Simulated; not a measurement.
# H8Na2Ga2InNd3C, PBE: a self-consistent calculation at fixed positions

Program: an electronic-structure code (development build), plane waves with its own PAW datasets. The cell is a stack of two films. It was generated, and needn't be a real material.

## Input

Lengths are in Å, energies in eV and positions fractional. Keys for the starting density, mixing and convergence are left out.

```yaml
crystal:
  lattice:
    - [5.010504, 0.065279, 0.064913]
    - [0.271238, 4.849177, -0.088079]
    - [0.167779, -0.234961, 12.568946]
  atoms:
    - { symbol: H, position: [0.31337, 0.628055, 0.225937] }
    - { symbol: H, position: [0.96653, 0.228276, 0.49205] }
    - { symbol: H, position: [0.352539, 0.616648, 0.486174] }
    - { symbol: H, position: [0.940487, 0.221207, 0.222914] }
    - { symbol: H, position: [0.826082, 0.709492, 0.129285] }
    - { symbol: H, position: [0.483848, 0.106876, 0.399617] }
    - { symbol: H, position: [0.49125, 0.081996, 0.039778] }
    - { symbol: H, position: [0.829004, 0.697819, 0.316] }
    - { symbol: Na, position: [0.505238, 0.059848, 0.22258] }
    - { symbol: Na, position: [0.782615, 0.745216, 0.48114] }
    - { symbol: Ga, position: [0.964814, 0.598751, 0.213105] }
    - { symbol: Ga, position: [0.297765, 0.244987, 0.498991] }
    - { symbol: In, position: [0.155359, 0.289068, 0.861588] }
    - { symbol: Nd, position: [0.623677, 0.764422, 0.858976] }
    - { symbol: Nd, position: [0.135837, 0.799349, 0.653942] }
    - { symbol: Nd, position: [0.622794, 0.291053, 0.664759] }
    - { symbol: C, position: [0.654062, 0.78247, 0.652488] }
kpoints:
  mp_grid: { grid: [4, 4, 2], shift: [0.0, 0.0, 0.0] }
magnetization:
  spin_polarized: false
scf:
  occupations: { method: fermi_dirac }
  lower_state_search: "off"
hamiltonian:
  pseudopotentials: { kind: paw }
  xc: pbe
basis:
  ecutwfc: 420
```

## Result

- Free energy: -38500.9356 eV per cell, -2264.7609 eV per atom (its zero depends on the PAW datasets)
- Energy extrapolated to zero smearing: -38500.1107 eV per cell
- Valence electrons: 111
- k-points at the start of the run: 20
- Spin: not polarised

Electrons near each atom are the smooth valence density's integral over a sphere (radii in Å: H 0.66, Na 1.40, Ga 1.40, In 1.40, Nd 1.40, C 1.06). The spheres may overlap, only waves up to 11 Å⁻¹ are summed, and the values aren't ionic charges.

| Atom | Electrons |
|---|---|
| H 1 | 0.63 |
| H 2 | 0.65 |
| H 3 | 0.62 |
| H 4 | 0.62 |
| H 5 | 0.78 |
| H 6 | 0.66 |
| H 7 | 0.55 |
| H 8 | 0.74 |
| Na 9 | 8.22 |
| Na 10 | 8.47 |
| Ga 11 | 12.56 |
| Ga 12 | 12.33 |
| In 13 | 11.40 |
| Nd 14 | 11.49 |
| Nd 15 | 11.67 |
| Nd 16 | 11.75 |
| C 17 | 3.69 |

Long-wave Fourier components of the smooth valence density, as its integral over the cell times exp(-iG·r), in electrons:

| h k l | d, Å | Re | Im |
|---|---|---|---|
| 0 0 1 | 12.559 | -18.2 | 18.8 |
| 0 0 2 | 6.279 | -13.2 | -8.16 |
| 1 0 0 | 4.997 | -2.86 | 0.81 |
| 0 1 0 | 4.843 | -2.00 | 3.56 |
| 1 0 1 | 4.690 | 6.01 | -4.60 |
| 1 0 -1 | 4.598 | -0.30 | 9.13 |
| 0 1 -1 | 4.577 | -4.77 | 0.43 |
| 0 1 1 | 4.462 | 0.71 | 3.70 |
| 0 0 3 | 4.186 | -24.5 | 23.5 |
| 1 0 2 | 3.966 | -0.39 | -8.61 |
| 0 1 -2 | 3.907 | -1.74 | -6.51 |
| 1 0 -2 | 3.857 | -6.24 | -5.77 |
| 0 1 2 | 3.766 | 6.53 | -8.18 |
| 1 1 0 | 3.605 | -35.8 | 8.76 |

This state isn't known to be the ground state.
